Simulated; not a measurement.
# Co2F4, a composed functional: a self-consistent calculation at fixed positions

Program: an electronic-structure code (development build), plane waves with its own PAW datasets. The cell is a known structure type with other elements put in, then strained and with its atoms displaced. It was generated, and needn't be a real material.

## Input

Lengths are in Å, energies in eV and positions fractional. Keys for the starting density, mixing and convergence are left out.

```yaml
crystal:
  lattice:
    - [4.590579, 0.005889, 0.000942]
    - [0.005889, 4.57989, 0.003476]
    - [0.000664, 0.002451, 3.231621]
  atoms:
    - { symbol: Co, position: [0.968235, 0.038264, 0.993124], spin: 3.0 }
    - { symbol: Co, position: [0.516872, 0.510278, 0.511238], spin: -3.0 }
    - { symbol: F, position: [0.33175, 0.294668, 0.945096] }
    - { symbol: F, position: [0.217429, 0.812916, 0.552712] }
    - { symbol: F, position: [0.714097, 0.71632, 0.994791] }
    - { symbol: F, position: [0.765437, 0.19814, 0.515283] }
kpoints:
  mp_grid: { grid: [4, 4, 6], shift: [0, 0, 0] }
magnetization:
  spin_polarized: true
scf:
  occupations: { method: fermi_dirac }
hamiltonian:
  pseudopotentials: { kind: paw }
  xc:
    exchange: pbe
    correlation: pbe
    exx: { coeff: 0.117, omega: 0.291 }
basis:
  ecutwfc: 420
```

## Result

- Free energy: -13483.8169 eV per cell, -2247.3028 eV per atom (its zero depends on the PAW datasets)
- Energy extrapolated to zero smearing: -13483.8169 eV per cell
- Valence electrons: 62
- k-points at the start of the run: 52
- Spin: collinear
- Total spin moment of the cell: about 0.0 μB

Electrons near each atom are the smooth valence density's integral over a sphere (radii in Å: Co 1.39, F 0.96). The spheres may overlap, only waves up to 11 Å⁻¹ are summed, and the values aren't ionic charges. The spin moments are the program's own, from other spheres that don't overlap.

| Atom | Electrons | Spin moment, μB |
|---|---|---|
| Co 1 | 16.51 | 2.50 |
| Co 2 | 16.83 | -2.46 |
| F 3 | 6.77 | -0.03 |
| F 4 | 6.74 | 0.01 |
| F 5 | 6.78 | -0.01 |
| F 6 | 6.82 | 0.02 |

Long-wave Fourier components of the smooth valence density, as the integral over the cell of the density times exp(-iG·r), in electrons:

| h k l | d, Å | Re | Im |
|---|---|---|---|
| 1 0 0 | 4.591 | -2.89 | 5.07 |
| 0 1 0 | 4.580 | 1.01 | -2.50 |
| 1 1 0 | 3.246 | 27.5 | -0.82 |
| 1 -1 0 | 3.238 | 25.8 | 2.79 |
| 0 0 1 | 3.232 | 0.01 | 6.00 |
| 1 0 1 | 2.643 | 20.2 | 0.72 |
| 0 1 1 | 2.642 | 17.5 | -2.83 |
| 1 0 -1 | 2.642 | 15.7 | 2.35 |
| 0 1 -1 | 2.639 | 16.5 | -2.73 |
| 2 0 0 | 2.295 | 5.17 | 2.91 |
| 1 1 1 | 2.292 | -16.3 | 4.17 |
| 0 2 0 | 2.290 | 5.21 | -5.31 |
| 1 1 -1 | 2.289 | -14.9 | 0.44 |
| 1 -1 -1 | 2.288 | 14.6 | 3.44 |

This state isn't known to be the ground state. A hybrid can settle in a wrong state on a partly filled d or f shell, so these values are doubtful.
